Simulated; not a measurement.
# Pr2, a composed functional: a self-consistent calculation at fixed positions

Program: an electronic-structure code (development build), plane waves with its own PAW datasets. The system is an isolated atom, molecule or cluster in a periodic box.

## Input

Lengths are in Å, energies in eV and positions fractional. Keys for the starting density, mixing and convergence are left out.

```yaml
crystal:
  lattice:
    - [10.615603, 0.0, 0.0]
    - [0.0, 11.917402, 0.0]
    - [0.0, 0.0, 13.972202]
  atoms:
    - { symbol: Pr, position: [0.084729, 0.178304, 0.076424] }
    - { symbol: Pr, position: [0.042, 0.28831, 0.793526] }
kpoints:
  mp_grid: { grid: [1, 1, 1], shift: [0.0, 0.0, 0.0] }
magnetization:
  spin_polarized: false
scf:
  occupations: { method: fermi_dirac }
  lower_state_search: "off"
hamiltonian:
  pseudopotentials: { kind: paw }
  xc: { exchange: slater, correlation: pbe }
basis:
  ecutwfc: 420
```

## Result

- Free energy: -13357.3624 eV per cell, -6678.6812 eV per atom (its zero depends on the PAW datasets)
- Energy extrapolated to zero smearing: -13356.5411 eV per cell
- Valence electrons: 26
- k-points at the start of the run: 1
- Spin: not polarised

Electrons near each atom are the smooth valence density's integral over a sphere (radii in Å: Pr 1.40). The spheres may overlap, only waves up to 11 Å⁻¹ are summed, and the values aren't ionic charges.

| Atom | Electrons |
|---|---|
| Pr 1 | 10.32 |
| Pr 2 | 10.32 |

Long-wave Fourier components of the smooth valence density, as its integral over the cell times exp(-iG·r), in electrons:

| h k l | d, Å | Re | Im |
|---|---|---|---|
| 0 0 1 | 13.972 | 14.3 | 6.20 |
| 0 1 0 | 11.917 | 2.38 | -22.6 |
| 1 0 0 | 10.616 | 21.6 | -9.11 |
| 0 1 1 | 9.067 | 9.68 | -17.2 |
| 0 1 -1 | 9.067 | -2.31 | -7.37 |
| 1 0 1 | 8.453 | 11.9 | 0.12 |
| 1 0 -1 | 8.453 | 11.4 | -11.9 |
| 1 1 0 | 7.927 | -6.27 | -20.8 |
| 1 -1 0 | 7.927 | 9.49 | 17.3 |
| 0 0 2 | 6.986 | -2.82 | -3.01 |
| 1 1 1 | 6.894 | 1.91 | -16.5 |
| 1 1 -1 | 6.894 | -6.27 | -7.42 |
| 1 -1 1 | 6.894 | 0.42 | 4.40 |
| 1 -1 -1 | 6.894 | 15.4 | 11.9 |

This state isn't known to be the ground state.
